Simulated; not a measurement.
# NiSnCu2S4, a composed functional: a self-consistent calculation at fixed positions

Program: an electronic-structure code (development build), plane waves with its own PAW datasets. The cell is a known structure type with other elements put in, at an estimated volume. It was generated, and needn't be a real material.

## Input

Lengths are in Å, energies in eV and positions fractional. Keys for the starting density, mixing and convergence are left out.

```yaml
crystal:
  lattice:
    - [0.0, 5.444201, 0.0]
    - [5.444201, 0.0, 0.0]
    - [2.722101, 2.722101, -5.298042]
  atoms:
    - { symbol: Ni, position: [0.0, 0.0, 0.0] }
    - { symbol: Sn, position: [0.5, 0.5, 0.0] }
    - { symbol: Cu, position: [0.25, 0.75, 0.5] }
    - { symbol: Cu, position: [0.75, 0.25, 0.5] }
    - { symbol: S, position: [0.60342, 0.60342, 0.27356] }
    - { symbol: S, position: [0.39658, 0.87698, 0.72644] }
    - { symbol: S, position: [0.12302, 0.12302, 0.27356] }
    - { symbol: S, position: [0.87698, 0.39658, 0.72644] }
kpoints:
  mp_grid: { grid: [2, 2, 2], shift: [0, 0, 0] }
magnetization:
  spin_polarized: false
scf:
  occupations: { method: methfessel_paxton, width: 0.2918 }
hamiltonian:
  pseudopotentials: { kind: paw }
  xc: { exchange: pbe, correlation: pbe, exx: { coeff: 0.133 } }
basis:
  ecutwfc: 420
```

## Result

The hybrid ran on the mesh above. Its free energy and density were then corrected to a 4×4×4 mesh, by adding the change that a PBE run showed between the two meshes.

- Free energy: -28725.1050 eV per cell, -3590.6381 eV per atom (its zero depends on the PAW datasets)
- Valence electrons: 94
- k-points at the start of the run: 4
- Spin: not polarised

Electrons near each atom are the smooth valence density's integral over a sphere (radii in Å: Ni 1.38, Sn 1.40, Cu 1.40, S 1.32). The spheres may overlap, only waves up to 11 Å⁻¹ are summed, and the values aren't ionic charges.

| Atom | Electrons |
|---|---|
| Ni 1 | 17.29 |
| Sn 2 | 12.56 |
| Cu 3 | 18.87 |
| Cu 4 | 18.87 |
| S 5 | 5.48 |
| S 6 | 5.48 |
| S 7 | 5.48 |
| S 8 | 5.48 |

Long-wave Fourier components of the smooth valence density, as its integral over the cell times exp(-iG·r), in electrons:

| h k l | d, Å | Re | Im |
|---|---|---|---|
| 0 0 1 | 5.298 | -9.66 | 0.00 |
| 0 1 0 | 4.842 | 4.40 | 0.00 |
| 0 1 1 | 4.842 | 4.40 | 0.00 |
| 1 0 0 | 4.842 | 4.40 | 0.00 |
| 1 0 1 | 4.842 | 4.40 | 0.00 |
| 1 1 1 | 3.850 | -7.31 | 0.00 |
| 1 -1 0 | 3.850 | -7.31 | 0.00 |
| 1 1 2 | 3.114 | 51.8 | 11.0 |
| 1 1 0 | 3.114 | 51.8 | -11.0 |
| 1 -1 1 | 3.114 | 51.8 | -11.0 |
| 1 -1 -1 | 3.114 | 51.8 | 11.0 |
| 0 1 2 | 2.963 | 6.12 | 0.00 |
| 0 1 -1 | 2.963 | 6.12 | 0.00 |
| 1 0 2 | 2.963 | 6.12 | 0.00 |

This state isn't known to be the ground state.
